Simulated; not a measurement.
# Sn4Cu4La2, PBE: a self-consistent calculation at fixed positions

Program: an electronic-structure code (development build), plane waves with its own PAW datasets. The cell is disordered. It was generated, and needn't be a real material.

## Input

Lengths are in Å, energies in eV and positions fractional. Keys for the starting density, mixing and convergence are left out.

```yaml
crystal:
  lattice:
    - [5.550273, 0.249834, -0.320303]
    - [-0.276937, 7.288387, 0.092853]
    - [0.019066, -0.191549, 5.254557]
  atoms:
    - { symbol: Sn, position: [0.550701, 0.793434, 0.774758] }
    - { symbol: Sn, position: [0.739816, 0.219106, 0.524064] }
    - { symbol: Cu, position: [0.412904, 0.459661, 0.649415] }
    - { symbol: Cu, position: [0.099016, 0.785245, 0.852624] }
    - { symbol: La, position: [0.883839, 0.841325, 0.345748] }
    - { symbol: La, position: [0.137237, 0.439339, 0.123751] }
    - { symbol: Sn, position: [0.285646, 0.117794, 0.455133] }
    - { symbol: Sn, position: [0.764858, 0.154187, 0.007583] }
    - { symbol: Cu, position: [0.639149, 0.491659, 0.243399] }
    - { symbol: Cu, position: [0.319034, 0.079145, 0.944879] }
kpoints:
  mp_grid: { grid: [3, 3, 4], shift: [0.0, 0.5, 0.5] }
magnetization:
  spin_polarized: false
scf:
  occupations: { method: fermi_dirac }
  lower_state_search: "off"
hamiltonian:
  pseudopotentials: { kind: paw }
  xc: pbe
basis:
  ecutwfc: 420
```

## Result

- Free energy: -63095.0012 eV per cell, -6309.5001 eV per atom (its zero depends on the PAW datasets)
- Energy extrapolated to zero smearing: -63094.9175 eV per cell
- Valence electrons: 154
- k-points at the start of the run: 18
- Spin: not polarised

Electrons near each atom are the smooth valence density's integral over a sphere (radii in Å: Sn 1.40, Cu 1.40, La 1.40). The spheres may overlap, only waves up to 11 Å⁻¹ are summed, and the values aren't ionic charges.

| Atom | Electrons |
|---|---|
| Sn 1 | 12.37 |
| Sn 2 | 12.64 |
| Cu 3 | 18.52 |
| Cu 4 | 18.54 |
| La 5 | 8.42 |
| La 6 | 8.34 |
| Sn 7 | 12.49 |
| Sn 8 | 12.56 |
| Cu 9 | 18.58 |
| Cu 10 | 18.71 |

Long-wave Fourier components of the smooth valence density, as its integral over the cell times exp(-iG·r), in electrons:

| h k l | d, Å | Re | Im |
|---|---|---|---|
| 0 1 0 | 7.292 | 3.03 | -11.3 |
| 1 0 0 | 5.556 | -21.5 | -6.85 |
| 0 0 1 | 5.248 | 9.16 | 14.0 |
| 1 1 0 | 4.430 | 20.0 | 3.43 |
| 1 -1 0 | 4.409 | 11.9 | -26.3 |
| 0 1 -1 | 4.308 | 31.1 | -3.50 |
| 0 1 1 | 4.213 | -0.32 | 23.0 |
| 1 0 -1 | 3.926 | -13.2 | -1.78 |
| 1 0 1 | 3.714 | 36.0 | -16.3 |
| 0 2 0 | 3.646 | 6.07 | -5.58 |
| 1 1 -1 | 3.487 | 6.13 | -9.61 |
| 1 -1 -1 | 3.426 | -8.99 | -2.04 |
| 1 -1 1 | 3.328 | -24.8 | -15.1 |
| 1 1 1 | 3.292 | -21.4 | -0.01 |

This state isn't known to be the ground state.
